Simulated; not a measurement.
# GdInPd2, r2SCAN: a self-consistent calculation at fixed positions

Program: an electronic-structure code (development build), plane waves with its own PAW datasets. The cell matches entry 1523492 of the Crystallography Open Database, at 1.027 times its volume per atom.

## Input

Lengths are in Å, energies in eV and positions fractional. Keys for the starting density, mixing and convergence are left out.

```yaml
crystal:
  lattice:
    - [0.0, 3.407818, 3.407818]
    - [3.407818, 0.0, 3.407818]
    - [3.407818, 3.407818, 0.0]
  atoms:
    - { symbol: Gd, position: [0.5, 0.5, 0.5] }
    - { symbol: In, position: [0.0, 0.0, 0.0] }
    - { symbol: Pd, position: [0.25, 0.25, 0.25] }
    - { symbol: Pd, position: [0.75, 0.75, 0.75] }
kpoints:
  mp_grid: { grid: [5, 5, 5], shift: [0.0, 0.0, 0.0] }
magnetization:
  spin_polarized: false
scf:
  occupations: { method: fermi_dirac }
  lower_state_search: standard
hamiltonian:
  pseudopotentials: { kind: paw }
  xc: r2scan
basis:
  ecutwfc: 500
```

## Result

- Free energy: -28924.6996 eV per cell, -7231.1749 eV per atom (its zero depends on the PAW datasets)
- Energy extrapolated to zero smearing: -28924.6036 eV per cell
- Valence electrons: 67
- k-points at the start of the run: 63 (the crystal's symmetry wasn't imposed)
- Spin: not polarised

Electrons near each atom are the smooth valence density's integral over a sphere (radii in Å: Gd 1.40, In 1.40, Pd 1.40). The spheres may overlap, only waves up to 11 Å⁻¹ are summed, and the values aren't ionic charges.

| Atom | Electrons |
|---|---|
| Gd 1 | 15.93 |
| In 2 | 11.51 |
| Pd 3 | 17.31 |
| Pd 4 | 17.31 |

Long-wave Fourier components of the smooth valence density, as its integral over the cell times exp(-iG·r), in electrons:

| h k l | d, Å | Re | Im |
|---|---|---|---|
| 1 1 1 | 3.935 | -3.53 | 0.00 |
| 0 0 1 | 3.935 | -3.53 | 0.00 |
| 0 1 0 | 3.935 | -3.53 | 0.00 |
| 1 0 0 | 3.935 | -3.53 | 0.00 |
| 0 1 1 | 3.408 | -5.63 | 0.00 |
| 1 0 1 | 3.408 | -5.63 | 0.00 |
| 1 1 0 | 3.408 | -5.63 | 0.00 |
| 1 1 2 | 2.410 | 33.4 | 0.00 |
| 1 2 1 | 2.410 | 33.4 | 0.00 |
| 1 -1 0 | 2.410 | 33.4 | 0.00 |
| 2 1 1 | 2.410 | 33.4 | 0.00 |
| 0 1 -1 | 2.410 | 33.4 | 0.00 |
| 1 0 -1 | 2.410 | 33.4 | 0.00 |
| 0 1 2 | 2.055 | -1.98 | 0.00 |

This state isn't known to be the ground state.
